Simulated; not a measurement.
# Zn5V4, BLYP: a self-consistent calculation at fixed positions

Program: an electronic-structure code (development build), plane waves with its own PAW datasets. The cell matches entry 1528038 of the Crystallography Open Database, at 0.998 times its volume per atom.

## Input

Lengths are in Å, energies in eV and positions fractional. Keys for the starting density, mixing and convergence are left out.

```yaml
crystal:
  lattice:
    - [0.0, 0.0, 3.222194]
    - [4.452504, -4.452504, 1.611097]
    - [4.452504, 4.452504, -1.611097]
  atoms:
    - { symbol: Zn, position: [0.328, 0.0, 0.656] }
    - { symbol: Zn, position: [0.328, 0.344, 0.0] }
    - { symbol: Zn, position: [0.672, 0.0, 0.344] }
    - { symbol: Zn, position: [0.672, 0.656, 0.0] }
    - { symbol: V, position: [0.0, 0.348, 0.348] }
    - { symbol: V, position: [0.348, 0.652, 0.348] }
    - { symbol: V, position: [0.0, 0.652, 0.652] }
    - { symbol: V, position: [0.652, 0.348, 0.652] }
    - { symbol: Zn, position: [0.0, 0.0, 0.0] }
kpoints:
  mp_grid: { grid: [6, 3, 3], shift: [0.5, 0.5, 0.5] }
magnetization:
  spin_polarized: true
  magnetic_field: 256.69
scf:
  occupations: { method: cold, width: 0.0233 }
hamiltonian:
  pseudopotentials: { kind: paw }
  xc: blyp
basis:
  ecutwfc: 420
```

## Result

- Free energy: -28318.0227 eV per cell, -3146.4470 eV per atom (its zero depends on the PAW datasets)
- Energy extrapolated to zero smearing: -28318.0226 eV per cell
- Valence electrons: 112
- k-points at the start of the run: 18
- Spin: collinear
- Total spin moment of the cell: about 0.9 μB

Electrons near each atom are the smooth valence density's integral over a sphere (radii in Å: Zn 1.40, V 1.40). The spheres may overlap, only waves up to 11 Å⁻¹ are summed, and the values aren't ionic charges. The spin moments are the program's own, from other spheres that don't overlap.

| Atom | Electrons | Spin moment, μB |
|---|---|---|
| Zn 1 | 11.57 | 0.00 |
| Zn 2 | 11.57 | 0.00 |
| Zn 3 | 11.57 | 0.00 |
| Zn 4 | 11.57 | 0.00 |
| V 5 | 12.44 | 0.20 |
| V 6 | 12.44 | 0.16 |
| V 7 | 12.44 | 0.20 |
| V 8 | 12.44 | 0.16 |
| Zn 9 | 11.37 | 0.00 |

Long-wave Fourier components of the smooth valence density, as its integral over the cell times exp(-iG·r), in electrons:

| h k l | d, Å | Re | Im |
|---|---|---|---|
| 0 0 1 | 6.297 | -6.28 | 0.00 |
| 0 1 0 | 6.297 | -6.28 | 0.00 |
| 0 1 1 | 4.452 | 1.68 | 0.00 |
| 0 1 -1 | 4.452 | 1.68 | 0.00 |
| 0 0 2 | 3.148 | 8.10 | 0.00 |
| 0 2 0 | 3.148 | 8.10 | 0.00 |
| 1 0 0 | 3.030 | -0.45 | 0.00 |
| 1 0 -1 | 3.030 | -0.46 | 0.00 |
| 1 1 0 | 3.030 | -0.46 | 0.00 |
| 1 1 -1 | 3.030 | -0.45 | 0.00 |
| 0 1 2 | 2.816 | -1.07 | 0.00 |
| 0 1 -2 | 2.816 | -1.07 | 0.00 |
| 0 2 1 | 2.816 | -1.07 | 0.00 |
| 0 2 -1 | 2.816 | -1.07 | 0.00 |

This state isn't known to be the ground state.
